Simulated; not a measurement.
# CaTl, r2SCAN: a self-consistent calculation at fixed positions

Program: an electronic-structure code (development build), plane waves with its own PAW datasets. The cell is a known structure type with other elements put in, then strained and with its atoms displaced. It was generated, and needn't be a real material.

## Input

Lengths are in Å, energies in eV and positions fractional. Keys for the starting density, mixing and convergence are left out.

```yaml
crystal:
  lattice:
    - [3.809033, 0.037741, 0.057674]
    - [0.037741, 3.78495, 0.029426]
    - [0.057674, 0.029426, 3.731101]
  atoms:
    - { symbol: Ca, position: [0.028036, 0.982488, 0.964409] }
    - { symbol: Tl, position: [0.507479, 0.4596, 0.513261] }
kpoints:
  mp_grid: { grid: [5, 5, 5], shift: [0.5, 0.0, 0.5] }
magnetization:
  spin_polarized: false
scf:
  occupations: { method: fermi_dirac }
  lower_state_search: "off"
hamiltonian:
  pseudopotentials: { kind: paw }
  xc: r2scan
basis:
  ecutwfc: 500
```

## Result

- Free energy: -13281.2378 eV per cell, -6640.6189 eV per atom (its zero depends on the PAW datasets)
- Energy extrapolated to zero smearing: -13281.2265 eV per cell
- Valence electrons: 23
- k-points at the start of the run: 63
- Spin: not polarised

Electrons near each atom are the smooth valence density's integral over a sphere (radii in Å: Ca 1.40, Tl 1.40). The spheres may overlap, only waves up to 11 Å⁻¹ are summed, and the values aren't ionic charges.

| Atom | Electrons |
|---|---|
| Ca 1 | 8.45 |
| Tl 2 | 11.41 |

Long-wave Fourier components of the smooth valence density, as the integral over the cell of the density times exp(-iG·r), in electrons:

| h k l | d, Å | Re | Im |
|---|---|---|---|
| 1 0 0 | 3.807 | -2.10 | -0.76 |
| 0 1 0 | 3.784 | -1.80 | -1.45 |
| 0 0 1 | 3.729 | -2.09 | 2.17 |
| 1 1 0 | 2.710 | 11.1 | 0.93 |
| 1 0 1 | 2.706 | 11.1 | -0.55 |
| 0 1 1 | 2.677 | 10.7 | 2.66 |
| 1 -1 0 | 2.658 | 10.5 | -3.17 |
| 0 1 -1 | 2.636 | 10.5 | 1.40 |
| 1 0 -1 | 2.625 | 10.4 | -1.70 |
| 1 1 1 | 2.227 | -0.33 | 0.11 |
| 1 -1 1 | 2.175 | 0.06 | 1.38 |
| 1 1 -1 | 2.159 | -0.22 | -2.40 |
| 1 -1 -1 | 2.154 | -0.65 | -1.06 |
| 2 0 0 | 1.904 | 6.53 | -1.46 |

This state isn't known to be the ground state.
